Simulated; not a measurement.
# Fe2Tm6, PBE: a self-consistent calculation at fixed positions

Program: an electronic-structure code (development build), plane waves with its own PAW datasets. The cell is a known structure type with other elements put in, at an estimated volume. It was generated, and needn't be a real material.

## Input

Lengths are in Å, energies in eV and positions fractional. Keys for the starting density, mixing and convergence are left out.

```yaml
crystal:
  lattice:
    - [4.37645678, 4.37645678, 0.0]
    - [4.37645678, -4.37645678, 0.0]
    - [0.0, 0.0, 4.43325628]
  atoms:
    - { symbol: Fe, position: [0.0, 0.0, 0.0], spin: 4, spin_axis: [0.70711, 0.70711, 0.0] }
    - { symbol: Fe, position: [0.5, 0.5, 0.0], spin: 4, spin_axis: [0.70711, 0.70711, 0.0] }
    - { symbol: Tm, position: [0.25, 0.75, 0.5], spin: 2, spin_axis: [0.70711, 0.70711, 0.0] }
    - { symbol: Tm, position: [0.75, 0.25, 0.5], spin: 2, spin_axis: [0.70711, 0.70711, 0.0] }
    - { symbol: Tm, position: [0.25, 0.25, 0.5], spin: 2, spin_axis: [0.70711, 0.70711, 0.0] }
    - { symbol: Tm, position: [0.75, 0.75, 0.5], spin: 2, spin_axis: [0.70711, 0.70711, 0.0] }
    - { symbol: Tm, position: [0.0, 0.5, 0.0], spin: 2, spin_axis: [0.70711, 0.70711, 0.0] }
    - { symbol: Tm, position: [0.5, 0.0, 0.0], spin: 2, spin_axis: [0.70711, 0.70711, 0.0] }
kpoints:
  mp_grid: { grid: [3, 3, 4], shift: [0.5, 0.5, 0.0] }
magnetization:
  noncollinear: true
  spin_orbit: false
scf:
  occupations: { method: methfessel_paxton, width: 0.0495 }
hamiltonian:
  pseudopotentials: { kind: paw }
  xc: pbe
basis:
  ecutwfc: 420
```

## Result

- Free energy: -86427.2132 eV per cell, -10803.4017 eV per atom (its zero depends on the PAW datasets)
- Energy extrapolated to zero smearing: -86427.2114 eV per cell
- Valence electrons: 170
- k-points at the start of the run: 9
- Spin: spinor wavefunctions
- Total spin moment of the cell: about (7.9, 7.9, 0.0) μB

Electrons near each atom are the smooth valence density's integral over a sphere (radii in Å: Fe 1.40, Tm 1.40). The spheres may overlap, only waves up to 11 Å⁻¹ are summed, and the values aren't ionic charges. The spin moments are the program's own, under a smooth weight round each atom that overlaps its neighbours', so an atom can show some of a neighbour's spin and they needn't add up to the total.

| Atom | Electrons | Spin moment (x, y, z), μB |
|---|---|---|
| Fe 1 | 15.43 | 1.63, 1.63, 0.00 |
| Fe 2 | 15.43 | 1.63, 1.63, 0.00 |
| Tm 3 | 21.13 | 0.86, 0.86, 0.00 |
| Tm 4 | 21.13 | 0.86, 0.86, 0.00 |
| Tm 5 | 21.13 | 0.86, 0.86, 0.00 |
| Tm 6 | 21.13 | 0.86, 0.86, 0.00 |
| Tm 7 | 21.13 | 0.84, 0.84, 0.00 |
| Tm 8 | 21.13 | 0.84, 0.84, 0.00 |

Long-wave Fourier components of the smooth valence density, as its integral over the cell times exp(-iG·r), in electrons:

| h k l | d, Å | Re | Im |
|---|---|---|---|
| 0 0 1 | 4.433 | -10.6 | 0.00 |
| 1 1 0 | 4.377 | -10.5 | 0.00 |
| 1 -1 0 | 4.377 | -10.5 | 0.00 |
| 1 1 1 | 3.115 | -8.80 | 0.00 |
| 1 1 -1 | 3.115 | -8.80 | 0.00 |
| 1 -1 1 | 3.115 | -8.80 | 0.00 |
| 1 -1 -1 | 3.115 | -8.80 | 0.00 |
| 0 2 0 | 3.095 | -8.71 | 0.00 |
| 2 0 0 | 3.095 | -8.71 | 0.00 |
| 0 2 1 | 2.538 | 105 | 0.00 |
| 0 2 -1 | 2.538 | 105 | 0.00 |
| 2 0 1 | 2.538 | 105 | 0.00 |
| 2 0 -1 | 2.538 | 105 | 0.00 |
| 0 0 2 | 2.217 | 94.9 | 0.00 |

This state isn't known to be the ground state. An open f shell has many self-consistent states, and a run often ends in a higher one.
